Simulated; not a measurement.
# Ta4S8B, PBE: a self-consistent calculation at fixed positions

Program: an electronic-structure code (development build), plane waves with its own PAW datasets. The cell is disordered. It was generated, and needn't be a real material.

## Input

Lengths are in Å, energies in eV and positions fractional. Keys for the starting density, mixing and convergence are left out.

```yaml
crystal:
  lattice:
    - [6.796512, 0.172119, -0.989358]
    - [0.524763, 5.950324, -0.917863]
    - [-0.242811, 0.152537, 5.615863]
  atoms:
    - { symbol: Ta, position: [0.228836, 0.830643, 0.810268] }
    - { symbol: Ta, position: [0.038728, 0.524406, 0.349598] }
    - { symbol: Ta, position: [0.847338, 0.094208, 0.083183] }
    - { symbol: Ta, position: [0.601323, 0.401219, 0.68997] }
    - { symbol: S, position: [0.386867, 0.531063, 0.180112] }
    - { symbol: S, position: [0.947197, 0.163949, 0.583753] }
    - { symbol: S, position: [0.416796, 0.909481, 0.293534] }
    - { symbol: S, position: [0.601252, 0.858608, 0.731129] }
    - { symbol: S, position: [0.657292, 0.687969, 0.109535] }
    - { symbol: S, position: [0.902066, 0.658956, 0.877666] }
    - { symbol: S, position: [0.151683, 0.364349, 0.889052] }
    - { symbol: S, position: [0.276526, 0.17379, 0.558506] }
    - { symbol: B, position: [0.736767, 0.922199, 0.431305] }
kpoints:
  mp_grid: { grid: [3, 3, 4], shift: [0.0, 0.5, 0.5] }
magnetization:
  spin_polarized: false
scf:
  occupations: { method: gaussian, width: 0.1118 }
  lower_state_search: "off"
hamiltonian:
  pseudopotentials: { kind: paw }
  xc: pbe
basis:
  ecutwfc: 420
```

## Result

- Free energy: -47088.5175 eV per cell, -3622.1937 eV per atom (its zero depends on the PAW datasets)
- Energy extrapolated to zero smearing: -47088.4825 eV per cell
- Valence electrons: 103
- k-points at the start of the run: 18
- Spin: not polarised

Electrons near each atom are the smooth valence density's integral over a sphere (radii in Å: Ta 1.40, S 1.32, B 1.15). The spheres may overlap, only waves up to 11 Å⁻¹ are summed, and the values aren't ionic charges.

| Atom | Electrons |
|---|---|
| Ta 1 | 10.88 |
| Ta 2 | 10.85 |
| Ta 3 | 10.86 |
| Ta 4 | 10.86 |
| S 5 | 5.44 |
| S 6 | 5.54 |
| S 7 | 5.52 |
| S 8 | 5.54 |
| S 9 | 5.67 |
| S 10 | 5.61 |
| S 11 | 5.54 |
| S 12 | 5.59 |
| B 13 | 2.60 |

Long-wave Fourier components of the smooth valence density, as its integral over the cell times exp(-iG·r), in electrons:

| h k l | d, Å | Re | Im |
|---|---|---|---|
| 1 0 0 | 6.709 | 5.40 | 1.38 |
| 0 1 0 | 5.956 | -3.57 | 3.63 |
| 0 0 1 | 5.494 | 3.12 | 7.79 |
| 1 1 0 | 4.723 | 3.73 | -2.95 |
| 1 0 -1 | 4.661 | -0.40 | 10.1 |
| 0 1 -1 | 4.272 | 2.32 | 4.94 |
| 1 -1 0 | 4.226 | -5.20 | 6.91 |
| 1 1 -1 | 4.012 | 2.75 | -8.14 |
| 1 0 1 | 3.932 | 4.88 | -1.62 |
| 0 1 1 | 3.839 | 4.25 | 8.39 |
| 1 -1 -1 | 3.403 | -11.9 | 2.72 |
| 2 0 0 | 3.354 | -1.37 | -2.88 |
| 1 -1 1 | 3.299 | 16.6 | 8.71 |
| 1 1 1 | 3.265 | 11.9 | 10.2 |

This state isn't known to be the ground state.
